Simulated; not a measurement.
# Br6C2H2, a composed functional: a self-consistent calculation at fixed positions

Program: an electronic-structure code (development build), plane waves with its own PAW datasets. The cell is strained, with displaced atoms. It was generated, and needn't be a real material.

## Input

Lengths are in Å, energies in eV and positions fractional. Keys for the starting density, mixing and convergence are left out.

```yaml
crystal:
  lattice:
    - [6.223403, 0.002921, 0.070728]
    - [-3.109172, 5.414127, -0.005017]
    - [0.080131, 0.0397, 7.064598]
  atoms:
    - { symbol: Br, position: [0.689972, 0.634715, 0.004165] }
    - { symbol: Br, position: [0.058475, 0.686815, 0.49641] }
    - { symbol: Br, position: [0.372961, 0.063654, 0.000774] }
    - { symbol: Br, position: [0.307326, 0.365943, 0.503218] }
    - { symbol: Br, position: [0.943823, 0.309948, 0.999587] }
    - { symbol: Br, position: [0.635428, 0.947234, 0.498944] }
    - { symbol: C, position: [0.668025, 0.333007, 0.081169] }
    - { symbol: C, position: [0.341719, 0.66894, 0.576324] }
    - { symbol: H, position: [0.664835, 0.334894, 0.233314] }
    - { symbol: H, position: [0.338567, 0.668958, 0.732915] }
kpoints:
  mp_grid: { grid: [4, 4, 3], shift: [0.5, 0.0, 0.5] }
magnetization:
  spin_polarized: false
scf:
  occupations: { method: fermi_dirac }
  lower_state_search: "off"
hamiltonian:
  pseudopotentials: { kind: paw }
  xc:
    exchange: { pbe: { weight: 1.0, kappa: 1.221, mu: 0.2443 } }
    correlation: pbesol
basis:
  ecutwfc: 420
```

## Result

- Free energy: -17387.9646 eV per cell, -1738.7965 eV per atom (its zero depends on the PAW datasets)
- Energy extrapolated to zero smearing: -17387.9646 eV per cell
- Valence electrons: 52
- k-points at the start of the run: 24
- Spin: not polarised

Electrons near each atom are the smooth valence density's integral over a sphere (radii in Å: Br 1.40, C 1.06, H 0.66). The spheres may overlap, only waves up to 11 Å⁻¹ are summed, and the values aren't ionic charges.

| Atom | Electrons |
|---|---|
| Br 1 | 6.24 |
| Br 2 | 6.22 |
| Br 3 | 6.27 |
| Br 4 | 6.27 |
| Br 5 | 6.27 |
| Br 6 | 6.28 |
| C 7 | 4.25 |
| C 8 | 4.21 |
| H 9 | 0.90 |
| H 10 | 0.87 |

Long-wave Fourier components of the smooth valence density, as its integral over the cell times exp(-iG·r), in electrons:

| h k l | d, Å | Re | Im |
|---|---|---|---|
| 0 0 1 | 7.063 | -0.05 | -0.32 |
| 0 1 0 | 5.415 | -5.19 | -0.32 |
| 1 0 0 | 5.397 | -5.32 | 0.20 |
| 1 -1 0 | 5.394 | -5.18 | 0.26 |
| 1 0 1 | 4.342 | 3.69 | 9.47 |
| 0 1 1 | 4.321 | -3.42 | -9.40 |
| 1 -1 1 | 4.316 | -3.69 | -9.39 |
| 0 1 -1 | 4.274 | 3.36 | -9.45 |
| 1 -1 -1 | 4.258 | 3.93 | -9.60 |
| 1 0 -1 | 4.237 | -3.78 | 9.46 |
| 0 0 2 | 3.531 | 22.9 | -5.05 |
| 1 1 0 | 3.124 | -2.55 | 0.16 |
| 1 -2 0 | 3.122 | -2.18 | -0.07 |
| 2 -1 0 | 3.111 | -2.25 | -0.06 |

This state isn't known to be the ground state.
